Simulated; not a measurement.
# NTa, a composed functional: a self-consistent calculation at fixed positions

Program: an electronic-structure code (development build), plane waves with its own PAW datasets. The system is an isolated atom, molecule or cluster in a periodic box.

## Input

Lengths are in Å, energies in eV and positions fractional. Keys for the starting density, mixing and convergence are left out.

```yaml
crystal:
  lattice:
    - [10.614365, 0.0, 0.0]
    - [0.0, 10.653399, 0.0]
    - [0.0, 0.0, 10.954886]
  atoms:
    - { symbol: "N", position: [0.430854, 0.371455, 0.805407] }
    - { symbol: Ta, position: [0.550343, 0.397995, 0.574052] }
kpoints:
  mp_grid: { grid: [1, 1, 1], shift: [0.0, 0.0, 0.0] }
magnetization:
  spin_polarized: false
scf:
  occupations: { method: fermi_dirac }
  lower_state_search: "off"
hamiltonian:
  pseudopotentials: { kind: paw }
  xc:
    exchange: { pbe: { weight: 1.0, kappa: 0.617, mu: 0.2419 } }
    correlation: { pbe: { weight: 1.0, beta: 0.0627 } }
basis:
  ecutwfc: 420
```

## Result

- Free energy: -10328.2071 eV per cell, -5164.1036 eV per atom (its zero depends on the PAW datasets)
- Energy extrapolated to zero smearing: -10328.0130 eV per cell
- Valence electrons: 18
- k-points at the start of the run: 1
- Spin: not polarised

Electrons near each atom are the smooth valence density's integral over a sphere (radii in Å: N 1.02, Ta 1.40). The spheres may overlap, only waves up to 11 Å⁻¹ are summed, and the values aren't ionic charges.

| Atom | Electrons |
|---|---|
| N 1 | 4.11 |
| Ta 2 | 10.54 |

Long-wave Fourier components of the smooth valence density, as its integral over the cell times exp(-iG·r), in electrons:

| h k l | d, Å | Re | Im |
|---|---|---|---|
| 0 0 1 | 10.955 | -8.87 | 10.2 |
| 0 1 0 | 10.653 | -13.0 | -10.8 |
| 1 0 0 | 10.614 | -15.9 | 1.51 |
| 0 1 1 | 7.638 | 13.2 | -2.48 |
| 0 1 -1 | 7.638 | 0.47 | 12.0 |
| 1 0 1 | 7.623 | 8.31 | -12.7 |
| 1 0 -1 | 7.623 | 7.59 | 5.22 |
| 1 1 0 | 7.519 | 12.1 | 8.19 |
| 1 -1 0 | 7.519 | 10.9 | -10.8 |
| 1 1 1 | 6.199 | -14.0 | 4.42 |
| 1 1 -1 | 6.199 | -2.65 | -7.45 |
| 1 -1 1 | 6.199 | 1.57 | 13.9 |
| 1 -1 -1 | 6.199 | -9.42 | 0.21 |
| 0 0 2 | 5.477 | 2.42 | -5.20 |

This state isn't known to be the ground state.
